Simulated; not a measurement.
# Cd2Cr4O8, PBE: a self-consistent calculation at fixed positions

Program: an electronic-structure code (development build), plane waves with its own PAW datasets. The cell is strained, with displaced atoms. It was generated, and needn't be a real material.

## Input

Lengths are in Å, energies in eV and positions fractional. Keys for the starting density, mixing and convergence are left out.

```yaml
crystal:
  lattice:
    - [-0.016695, 4.335283, 4.283728]
    - [4.193425, 0.020681, 4.246352]
    - [4.147089, 4.251571, 0.067017]
  atoms:
    - { symbol: Cd, position: [0.93797, 0.038005, 0.01294] }
    - { symbol: Cd, position: [0.208467, 0.288424, 0.253389] }
    - { symbol: Cr, position: [0.622012, 0.638569, 0.625697] }
    - { symbol: Cr, position: [0.151887, 0.589883, 0.628934] }
    - { symbol: Cr, position: [0.615502, 0.649674, 0.149898] }
    - { symbol: Cr, position: [0.588512, 0.117845, 0.657205] }
    - { symbol: O, position: [0.395704, 0.36832, 0.367958] }
    - { symbol: O, position: [0.374793, 0.894747, 0.824807] }
    - { symbol: O, position: [0.43061, 0.361313, 0.846246] }
    - { symbol: O, position: [0.870047, 0.439941, 0.837833] }
    - { symbol: O, position: [0.831003, 0.401826, 0.38075] }
    - { symbol: O, position: [0.834384, 0.864572, 0.908411] }
    - { symbol: O, position: [0.381406, 0.862443, 0.377642] }
    - { symbol: O, position: [0.892166, 0.813611, 0.418249] }
kpoints:
  mp_grid: { grid: [4, 4, 4], shift: [0.0, 0.0, 0.5] }
magnetization:
  spin_polarized: false
scf:
  occupations: { method: fermi_dirac }
  lower_state_search: "off"
hamiltonian:
  pseudopotentials: { kind: paw }
  xc: pbe
basis:
  ecutwfc: 420
```

## Result

- Free energy: -34555.3100 eV per cell, -2468.2364 eV per atom (its zero depends on the PAW datasets)
- Energy extrapolated to zero smearing: -34555.0933 eV per cell
- Valence electrons: 144
- k-points at the start of the run: 32
- Spin: not polarised

Electrons near each atom are the smooth valence density's integral over a sphere (radii in Å: Cd 1.40, Cr 1.40, O 0.95). The spheres may overlap, only waves up to 11 Å⁻¹ are summed, and the values aren't ionic charges.

| Atom | Electrons |
|---|---|
| Cd 1 | 19.40 |
| Cd 2 | 19.62 |
| Cr 3 | 14.24 |
| Cr 4 | 13.84 |
| Cr 5 | 14.28 |
| Cr 6 | 14.02 |
| O 7 | 5.73 |
| O 8 | 5.70 |
| O 9 | 5.77 |
| O 10 | 5.78 |
| O 11 | 5.81 |
| O 12 | 5.79 |
| O 13 | 5.72 |
| O 14 | 5.72 |

Long-wave Fourier components of the smooth valence density, as the integral over the cell of the density times exp(-iG·r), in electrons:

| h k l | d, Å | Re | Im |
|---|---|---|---|
| 1 0 0 | 4.937 | -4.10 | 6.24 |
| 1 1 1 | 4.911 | -0.56 | 2.04 |
| 0 1 0 | 4.881 | -6.44 | -0.36 |
| 0 0 1 | 4.809 | -2.74 | 1.55 |
| 1 0 1 | 4.282 | 2.60 | 1.46 |
| 1 1 0 | 4.231 | -8.61 | 1.55 |
| 0 1 1 | 4.178 | 7.81 | -1.24 |
| 2 1 1 | 3.047 | 25.0 | 6.14 |
| 1 -1 0 | 3.013 | 23.1 | 11.4 |
| 1 2 1 | 2.984 | 25.7 | -3.80 |
| 0 1 -1 | 2.973 | 27.4 | -7.17 |
| 1 1 2 | 2.968 | 27.1 | 6.68 |
| 1 0 -1 | 2.962 | 24.6 | 15.0 |
| 2 0 1 | 2.600 | 13.0 | 27.6 |

This state isn't known to be the ground state. Spin polarisation was switched off, and a magnetic state may lie much lower.
